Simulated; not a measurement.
# P6KCrCs2, r2SCAN: a self-consistent calculation at fixed positions

Program: an electronic-structure code (development build), plane waves with its own PAW datasets. The cell is a known structure type with other elements put in, then strained and with its atoms displaced. It was generated, and needn't be a real material.

## Input

Lengths are in Å, energies in eV and positions fractional. Keys for the starting density, mixing and convergence are left out.

```yaml
crystal:
  lattice:
    - [-0.045869, 4.747365, 4.791165]
    - [4.728978, -0.014452, 4.759749]
    - [4.722975, 4.709945, -0.008449]
  atoms:
    - { symbol: P, position: [0.792792, 0.203835, 0.209863] }
    - { symbol: P, position: [0.233701, 0.765054, 0.216446] }
    - { symbol: P, position: [0.211517, 0.802786, 0.776898] }
    - { symbol: P, position: [0.782386, 0.186959, 0.809244] }
    - { symbol: P, position: [0.212861, 0.211237, 0.780332] }
    - { symbol: P, position: [0.775204, 0.795572, 0.226536] }
    - { symbol: K, position: [0.500353, 0.497904, 0.504656] }
    - { symbol: Cr, position: [0.002958, 0.992667, 0.023952] }
    - { symbol: Cs, position: [0.250192, 0.236917, 0.246255] }
    - { symbol: Cs, position: [0.737874, 0.751852, 0.758095] }
kpoints:
  mp_grid: { grid: [3, 4, 4], shift: [0.5, 0.5, 0.5] }
magnetization:
  spin_polarized: false
scf:
  occupations: { method: methfessel_paxton, width: 0.0938 }
  lower_state_search: "off"
hamiltonian:
  pseudopotentials: { kind: paw }
  xc: r2scan
basis:
  ecutwfc: 500
```

## Result

- Free energy: -20844.7848 eV per cell, -2084.4785 eV per atom (its zero depends on the PAW datasets)
- Energy extrapolated to zero smearing: -20844.7857 eV per cell
- Valence electrons: 71
- k-points at the start of the run: 24
- Spin: not polarised

Electrons near each atom are the smooth valence density's integral over a sphere (radii in Å: P 1.39, K 1.40, Cr 1.40, Cs 1.40). The spheres may overlap, only waves up to 11 Å⁻¹ are summed, and the values aren't ionic charges.

| Atom | Electrons |
|---|---|
| P 1 | 5.01 |
| P 2 | 4.68 |
| P 3 | 4.55 |
| P 4 | 4.60 |
| P 5 | 4.59 |
| P 6 | 4.65 |
| K 7 | 8.17 |
| Cr 8 | 15.91 |
| Cs 9 | 6.76 |
| Cs 10 | 6.75 |

Long-wave Fourier components of the smooth valence density, as its integral over the cell times exp(-iG·r), in electrons:

| h k l | d, Å | Re | Im |
|---|---|---|---|
| 1 0 0 | 5.535 | 8.89 | -0.32 |
| 0 1 0 | 5.486 | 11.5 | 0.70 |
| 0 0 1 | 5.476 | 10.1 | -1.78 |
| 1 1 1 | 5.464 | 9.78 | -1.39 |
| 1 1 0 | 4.779 | 14.8 | -0.08 |
| 0 1 1 | 4.749 | 15.0 | -1.52 |
| 1 0 1 | 4.736 | 14.6 | -1.40 |
| 1 0 -1 | 3.383 | 19.5 | 2.01 |
| 2 1 1 | 3.372 | 19.4 | -0.90 |
| 1 -1 0 | 3.372 | 19.8 | 0.31 |
| 0 1 -1 | 3.356 | 19.5 | 1.46 |
| 1 2 1 | 3.355 | 19.8 | 0.74 |
| 1 1 2 | 3.335 | 19.1 | -2.79 |
| 2 1 0 | 2.891 | 3.48 | 0.01 |

This state isn't known to be the ground state.
